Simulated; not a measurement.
# LaPt3, PBE: a self-consistent calculation at fixed positions

Program: an electronic-structure code (development build), plane waves with its own PAW datasets. The cell is a known structure type with other elements put in, at an estimated volume. It was generated, and needn't be a real material.

## Input

Lengths are in Å, energies in eV and positions fractional. Keys for the starting density, mixing and convergence are left out.

```yaml
crystal:
  lattice:
    - [4.251643, 0.0, 0.0]
    - [0.0, 4.251643, 0.0]
    - [0.0, 0.0, 4.251643]
  atoms:
    - { symbol: La, position: [0.0, 0.0, 0.0] }
    - { symbol: Pt, position: [0.0, 0.5, 0.5] }
    - { symbol: Pt, position: [0.5, 0.0, 0.5] }
    - { symbol: Pt, position: [0.5, 0.5, 0.0] }
kpoints:
  mp_grid: { grid: [4, 4, 4], shift: [0.0, 0.0, 0.0] }
magnetization:
  spin_polarized: false
scf:
  occupations: { method: fermi_dirac }
  lower_state_search: "off"
hamiltonian:
  pseudopotentials: { kind: paw }
  xc: pbe
basis:
  ecutwfc: 420
```

## Result

- Free energy: -43822.4362 eV per cell, -10955.6090 eV per atom (its zero depends on the PAW datasets)
- Energy extrapolated to zero smearing: -43822.3945 eV per cell
- Valence electrons: 65
- k-points at the start of the run: 10
- Spin: not polarised

Electrons near each atom are the smooth valence density's integral over a sphere (radii in Å: La 1.40, Pt 1.40). The spheres may overlap, only waves up to 11 Å⁻¹ are summed, and the values aren't ionic charges.

| Atom | Electrons |
|---|---|
| La 1 | 8.42 |
| Pt 2 | 16.90 |
| Pt 3 | 16.90 |
| Pt 4 | 16.90 |

Long-wave Fourier components of the smooth valence density, as its integral over the cell times exp(-iG·r), in electrons:

| h k l | d, Å | Re | Im |
|---|---|---|---|
| 0 0 1 | 4.252 | -7.45 | 0.00 |
| 0 1 0 | 4.252 | -7.45 | 0.00 |
| 1 0 0 | 4.252 | -7.45 | 0.00 |
| 0 1 1 | 3.006 | -6.85 | 0.00 |
| 0 1 -1 | 3.006 | -6.85 | 0.00 |
| 1 0 1 | 3.006 | -6.85 | 0.00 |
| 1 0 -1 | 3.006 | -6.85 | 0.00 |
| 1 1 0 | 3.006 | -6.85 | 0.00 |
| 1 -1 0 | 3.006 | -6.85 | 0.00 |
| 1 1 1 | 2.455 | 28.7 | 0.00 |
| 1 1 -1 | 2.455 | 28.7 | 0.00 |
| 1 -1 1 | 2.455 | 28.7 | 0.00 |
| 1 -1 -1 | 2.455 | 28.7 | 0.00 |
| 0 0 2 | 2.126 | 22.9 | 0.00 |

This state isn't known to be the ground state.
